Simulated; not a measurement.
# KTmS2, a composed functional: a self-consistent calculation at fixed positions

Program: an electronic-structure code (development build), plane waves with its own PAW datasets. The cell matches entry 2020015 of the Crystallography Open Database, at 0.989 times its volume per atom.

## Input

Lengths are in Å, energies in eV and positions fractional. Keys for the starting density, mixing and convergence are left out.

```yaml
crystal:
  lattice:
    - [1.980946, 3.431096, 0.0]
    - [-1.980946, 3.431096, 0.0]
    - [0.0, -2.287397, 7.254316]
  atoms:
    - { symbol: K, position: [0.0, 0.0, 0.0] }
    - { symbol: Tm, position: [0.5, 0.5, 0.5] }
    - { symbol: S, position: [0.23376, 0.23376, 0.70128] }
    - { symbol: S, position: [0.76624, 0.76624, 0.29872] }
kpoints:
  mp_grid: { grid: [5, 5, 3], shift: [0.5, 0.5, 0.0] }
magnetization:
  spin_polarized: false
scf:
  occupations: { method: gaussian, width: 0.0149 }
  lower_state_search: "off"
hamiltonian:
  pseudopotentials: { kind: paw }
  xc:
    exchange: { pbe: { weight: 1.0, kappa: 0.575, mu: 0.2005 } }
    correlation: pbesol
basis:
  ecutwfc: 420
```

## Result

- Free energy: -16230.3948 eV per cell, -4057.5987 eV per atom (its zero depends on the PAW datasets)
- Energy extrapolated to zero smearing: -16230.3928 eV per cell
- Valence electrons: 44
- k-points at the start of the run: 24
- Spin: not polarised

Electrons near each atom are the smooth valence density's integral over a sphere (radii in Å: K 1.40, Tm 1.40, S 1.32). The spheres may overlap, only waves up to 11 Å⁻¹ are summed, and the values aren't ionic charges.

| Atom | Electrons |
|---|---|
| K 1 | 7.90 |
| Tm 2 | 20.88 |
| S 3 | 5.36 |
| S 4 | 5.36 |

Long-wave Fourier components of the smooth valence density, as its integral over the cell times exp(-iG·r), in electrons:

| h k l | d, Å | Re | Im |
|---|---|---|---|
| 0 0 1 | 7.254 | -16.5 | 0.00 |
| 0 0 2 | 3.627 | 17.3 | 0.00 |
| 0 1 0 | 3.389 | -10.5 | 0.00 |
| 1 1 -1 | 3.389 | -10.5 | 0.00 |
| 1 0 0 | 3.389 | -10.5 | 0.00 |
| 0 1 -1 | 3.272 | 15.9 | 0.00 |
| 1 1 0 | 3.272 | 15.9 | 0.00 |
| 1 0 -1 | 3.272 | 15.9 | 0.00 |
| 0 1 1 | 2.902 | 25.0 | 0.00 |
| 1 1 -2 | 2.902 | 25.0 | 0.00 |
| 1 0 1 | 2.902 | 25.0 | 0.00 |
| 0 1 -2 | 2.695 | -8.07 | 0.00 |
| 1 1 1 | 2.695 | -8.07 | 0.00 |
| 1 0 -2 | 2.695 | -8.07 | 0.00 |

This state isn't known to be the ground state.
